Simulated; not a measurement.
# CeFe3, a composed functional: a self-consistent calculation at fixed positions

Program: an electronic-structure code (development build), plane waves with its own PAW datasets. The cell is a known structure type with other elements put in, then strained and with its atoms displaced. It was generated, and needn't be a real material.

## Input

Lengths are in Å, energies in eV and positions fractional. Keys for the starting density, mixing and convergence are left out.

```yaml
crystal:
  lattice:
    - [3.927633, 0.003033, 0.001716]
    - [0.003033, 3.927393, -0.001637]
    - [0.001716, -0.001637, 3.922528]
  atoms:
    - { symbol: Ce, position: [0.044196, 0.00232, 0.032835] }
    - { symbol: Fe, position: [0.041303, 0.486882, 0.568741] }
    - { symbol: Fe, position: [0.482571, 0.976442, 0.521431] }
    - { symbol: Fe, position: [0.528857, 0.548319, 0.003332] }
kpoints:
  mp_grid: { grid: [3, 3, 3], shift: [0, 0, 0] }
magnetization:
  spin_polarized: false
scf:
  occupations: { method: fermi_dirac }
hamiltonian:
  pseudopotentials: { kind: paw }
  xc:
    exchange: hjs_pbesol
    correlation: pbesol
    exx: { coeff: 0.267, omega: 0.199 }
basis:
  ecutwfc: 420
```

## Result

The hybrid ran on the mesh above. Its free energy and density were then corrected to a 5×5×5 mesh, by adding the change that a PBEsol run showed between the two meshes.

- Free energy: -19878.1070 eV per cell, -4969.5267 eV per atom (its zero depends on the PAW datasets)
- Valence electrons: 60
- k-points at the start of the run: 14
- Spin: not polarised

Electrons near each atom are the smooth valence density's integral over a sphere (radii in Å: Ce 1.40, Fe 1.40). The spheres may overlap, only waves up to 11 Å⁻¹ are summed, and the values aren't ionic charges.

| Atom | Electrons |
|---|---|
| Ce 1 | 9.70 |
| Fe 2 | 15.79 |
| Fe 3 | 15.83 |
| Fe 4 | 15.81 |

Long-wave Fourier components of the smooth valence density, as its integral over the cell times exp(-iG·r), in electrons:

| h k l | d, Å | Re | Im |
|---|---|---|---|
| 1 0 0 | 3.928 | -6.85 | -4.30 |
| 0 1 0 | 3.927 | -5.95 | 4.70 |
| 0 0 1 | 3.922 | -5.27 | 5.63 |
| 1 1 0 | 2.779 | -7.95 | -7.16 |
| 1 0 1 | 2.777 | -4.74 | 7.14 |
| 0 1 -1 | 2.776 | -7.67 | 6.19 |
| 1 -1 0 | 2.775 | -6.65 | 4.44 |
| 1 0 -1 | 2.774 | -7.09 | 2.25 |
| 0 1 1 | 2.774 | -7.25 | -1.26 |
| 1 1 1 | 2.268 | 27.2 | -9.85 |
| 1 1 -1 | 2.268 | 28.3 | 1.60 |
| 1 -1 1 | 2.267 | 27.2 | -8.18 |
| 1 -1 -1 | 2.264 | 30.2 | 3.02 |
| 2 0 0 | 1.964 | 23.8 | -5.87 |

This state isn't known to be the ground state.
